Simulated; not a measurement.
# Cs2Ga2H6, r2SCAN: a self-consistent calculation at fixed positions

Program: an electronic-structure code (development build), plane waves with its own PAW datasets. The cell is a known structure type with other elements put in, then strained and with its atoms displaced. It was generated, and needn't be a real material.

## Input

Lengths are in Å, energies in eV and positions fractional. Keys for the starting density, mixing and convergence are left out.

```yaml
crystal:
  lattice:
    - [6.117129, -0.197039, 0.131161]
    - [-0.173612, 5.2355, 0.012809]
    - [0.111859, 0.012398, 5.253159]
  atoms:
    - { symbol: Cs, position: [0.993984, 0.512899, 0.593076] }
    - { symbol: Cs, position: [0.510481, 0.974317, 0.407509] }
    - { symbol: Ga, position: [0.989847, 0.005045, 0.997055] }
    - { symbol: Ga, position: [0.488728, 0.491286, 0.992645] }
    - { symbol: H, position: [0.189212, 0.997403, 0.873146] }
    - { symbol: H, position: [0.820155, 0.040593, 0.880428] }
    - { symbol: H, position: [0.673103, 0.480013, 0.104623] }
    - { symbol: H, position: [0.318875, 0.499583, 0.113389] }
    - { symbol: H, position: [0.000872, 0.966338, 0.270083] }
    - { symbol: H, position: [0.47767, 0.506137, 0.766142] }
kpoints:
  mp_grid: { grid: [3, 4, 4], shift: [0.0, 0.0, 0.0] }
magnetization:
  spin_polarized: false
scf:
  occupations: { method: fermi_dirac }
  lower_state_search: "off"
hamiltonian:
  pseudopotentials: { kind: paw }
  xc: r2scan
basis:
  ecutwfc: 500
```

## Result

- Free energy: -19042.2120 eV per cell, -1904.2212 eV per atom (its zero depends on the PAW datasets)
- Energy extrapolated to zero smearing: -19042.1801 eV per cell
- Valence electrons: 50
- k-points at the start of the run: 26
- Spin: not polarised

Electrons near each atom are the smooth valence density's integral over a sphere (radii in Å: Cs 1.40, Ga 1.40, H 0.66). The spheres may overlap, only waves up to 11 Å⁻¹ are summed, and the values aren't ionic charges.

| Atom | Electrons |
|---|---|
| Cs 1 | 6.70 |
| Cs 2 | 6.69 |
| Ga 3 | 13.12 |
| Ga 4 | 13.54 |
| H 5 | 0.80 |
| H 6 | 0.90 |
| H 7 | 0.85 |
| H 8 | 0.96 |
| H 9 | 0.75 |
| H 10 | 0.96 |

Long-wave Fourier components of the smooth valence density, as its integral over the cell times exp(-iG·r), in electrons:

| h k l | d, Å | Re | Im |
|---|---|---|---|
| 1 0 0 | 6.103 | -0.06 | 0.41 |
| 0 0 1 | 5.250 | 15.6 | 0.87 |
| 0 1 0 | 5.227 | -0.11 | 0.37 |
| 1 -1 0 | 4.105 | 14.4 | 1.67 |
| 1 0 1 | 4.067 | -0.09 | 3.65 |
| 1 0 -1 | 3.898 | -0.47 | -4.33 |
| 1 1 0 | 3.848 | 14.9 | 1.58 |
| 0 1 1 | 3.717 | 0.14 | -6.25 |
| 0 1 -1 | 3.691 | -0.68 | 2.31 |
| 1 -1 1 | 3.271 | 25.8 | 1.29 |
| 1 -1 -1 | 3.197 | 24.7 | 0.28 |
| 1 1 1 | 3.152 | 25.1 | 2.26 |
| 1 1 -1 | 3.057 | 24.6 | 0.86 |
| 2 0 0 | 3.051 | 23.9 | 2.51 |

This state isn't known to be the ground state.
